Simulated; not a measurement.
# Rb3F6Tl, PBE: a self-consistent calculation at fixed positions

Program: an electronic-structure code (development build), plane waves with its own PAW datasets. The cell is a known structure type with other elements put in, then strained and with its atoms displaced. It was generated, and needn't be a real material.

## Input

Lengths are in Å, energies in eV and positions fractional. Keys for the starting density, mixing and convergence are left out.

```yaml
crystal:
  lattice:
    - [-0.008652, 4.677765, 4.684511]
    - [4.66533, -0.002355, 4.678214]
    - [4.668759, 4.674897, -0.005784]
  atoms:
    - { symbol: Rb, position: [0.507392, 0.491072, 0.509548] }
    - { symbol: F, position: [0.775634, 0.223057, 0.219517] }
    - { symbol: F, position: [0.220473, 0.760158, 0.243884] }
    - { symbol: F, position: [0.220218, 0.769283, 0.772194] }
    - { symbol: F, position: [0.767738, 0.252233, 0.780831] }
    - { symbol: F, position: [0.208592, 0.242712, 0.785424] }
    - { symbol: F, position: [0.767327, 0.763898, 0.243947] }
    - { symbol: Tl, position: [0.009799, 0.998635, 0.012466] }
    - { symbol: Rb, position: [0.249441, 0.260973, 0.249916] }
    - { symbol: Rb, position: [0.74888, 0.749798, 0.746895] }
kpoints:
  mp_grid: { grid: [4, 4, 4], shift: [0.5, 0.0, 0.5] }
magnetization:
  spin_polarized: false
scf:
  occupations: { method: fermi_dirac }
  lower_state_search: "off"
hamiltonian:
  pseudopotentials: { kind: paw }
  xc: pbe
basis:
  ecutwfc: 420
```

## Result

- Free energy: -26103.1185 eV per cell, -2610.3118 eV per atom (its zero depends on the PAW datasets)
- Energy extrapolated to zero smearing: -26103.1185 eV per cell
- Valence electrons: 82
- k-points at the start of the run: 32
- Spin: not polarised

Electrons near each atom are the smooth valence density's integral over a sphere (radii in Å: Rb 1.40, F 0.96, Tl 1.40). The spheres may overlap, only waves up to 11 Å⁻¹ are summed, and the values aren't ionic charges.

| Atom | Electrons |
|---|---|
| Rb 1 | 7.58 |
| F 2 | 6.72 |
| F 3 | 6.70 |
| F 4 | 6.67 |
| F 5 | 6.68 |
| F 6 | 6.70 |
| F 7 | 6.67 |
| Tl 8 | 11.48 |
| Rb 9 | 7.43 |
| Rb 10 | 7.43 |

Long-wave Fourier components of the smooth valence density, as its integral over the cell times exp(-iG·r), in electrons:

| h k l | d, Å | Re | Im |
|---|---|---|---|
| 1 0 0 | 5.408 | 10.0 | 0.02 |
| 0 0 1 | 5.404 | 8.64 | -0.58 |
| 0 1 0 | 5.399 | 5.99 | -0.25 |
| 1 1 1 | 5.395 | 10.5 | -1.11 |
| 1 1 0 | 4.684 | 16.7 | -0.30 |
| 1 0 1 | 4.678 | 16.7 | -1.36 |
| 0 1 1 | 4.671 | 16.8 | -3.97 |
| 1 0 -1 | 3.312 | 11.3 | -0.24 |
| 2 1 1 | 3.310 | 11.2 | -1.08 |
| 0 1 -1 | 3.310 | 10.3 | -0.49 |
| 1 -1 0 | 3.307 | 10.6 | -0.30 |
| 1 1 2 | 3.304 | 11.1 | -2.92 |
| 1 2 1 | 3.303 | 10.2 | -3.00 |
| 2 1 0 | 2.826 | 3.37 | -0.99 |

This state isn't known to be the ground state.
